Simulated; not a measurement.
# O6Zr2Ca2, PBE: a self-consistent calculation at fixed positions

Program: an electronic-structure code (development build), plane waves with its own PAW datasets. The cell is strained, with displaced atoms. It was generated, and needn't be a real material.

## Input

Lengths are in Å, energies in eV and positions fractional. Keys for the starting density, mixing and convergence are left out.

```yaml
crystal:
  lattice:
    - [7.976903, -0.150036, 0.000945]
    - [-0.075018, 3.952452, 0.014128]
    - [0.000472, 0.014128, 4.168684]
  atoms:
    - { symbol: O, position: [0.252349, 0.512097, 0.981297] }
    - { symbol: O, position: [0.756667, 0.536612, 0.980998] }
    - { symbol: O, position: [0.994751, 0.484062, 0.498391] }
    - { symbol: O, position: [0.507671, 0.516545, 0.539408] }
    - { symbol: O, position: [0.23231, 0.997908, 0.497636] }
    - { symbol: O, position: [0.752163, 0.974987, 0.495851] }
    - { symbol: Zr, position: [0.264257, 0.510551, 0.500201] }
    - { symbol: Zr, position: [0.753507, 0.476744, 0.510058] }
    - { symbol: Ca, position: [0.009394, 0.004089, 0.021158] }
    - { symbol: Ca, position: [0.485522, 0.015363, 0.990601] }
kpoints:
  mp_grid: { grid: [3, 5, 4], shift: [0.0, 0.0, 0.5] }
magnetization:
  spin_polarized: false
scf:
  occupations: { method: fermi_dirac }
  lower_state_search: "off"
hamiltonian:
  pseudopotentials: { kind: paw }
  xc: pbe
basis:
  ecutwfc: 420
```

## Result

- Free energy: -15420.9810 eV per cell, -1542.0981 eV per atom (its zero depends on the PAW datasets)
- Energy extrapolated to zero smearing: -15420.9810 eV per cell
- Valence electrons: 80
- k-points at the start of the run: 30
- Spin: not polarised

Electrons near each atom are the smooth valence density's integral over a sphere (radii in Å: O 0.95, Zr 1.40, Ca 1.40). The spheres may overlap, only waves up to 11 Å⁻¹ are summed, and the values aren't ionic charges.

| Atom | Electrons |
|---|---|
| O 1 | 5.75 |
| O 2 | 5.73 |
| O 3 | 5.78 |
| O 4 | 5.83 |
| O 5 | 5.81 |
| O 6 | 5.81 |
| Zr 7 | 10.91 |
| Zr 8 | 11.13 |
| Ca 9 | 8.29 |
| Ca 10 | 8.30 |

Long-wave Fourier components of the smooth valence density, as the integral over the cell of the density times exp(-iG·r), in electrons:

| h k l | d, Å | Re | Im |
|---|---|---|---|
| 1 0 0 | 7.973 | 0.28 | -0.68 |
| 0 0 1 | 4.169 | -12.5 | 2.30 |
| 2 0 0 | 3.986 | -12.2 | 1.57 |
| 0 1 0 | 3.950 | -12.0 | 1.07 |
| 1 0 1 | 3.695 | -0.69 | -4.00 |
| 1 0 -1 | 3.693 | 0.25 | 1.14 |
| 1 -1 0 | 3.594 | 1.08 | -0.63 |
| 1 1 0 | 3.488 | 0.90 | -1.79 |
| 2 0 1 | 2.882 | 12.9 | -0.02 |
| 2 0 -1 | 2.880 | 13.2 | 1.14 |
| 0 1 1 | 2.877 | 12.9 | -2.64 |
| 2 -1 0 | 2.861 | 12.8 | 0.13 |
| 0 1 -1 | 2.857 | 13.1 | 3.41 |
| 2 1 0 | 2.754 | 12.2 | -4.28 |

This state isn't known to be the ground state.
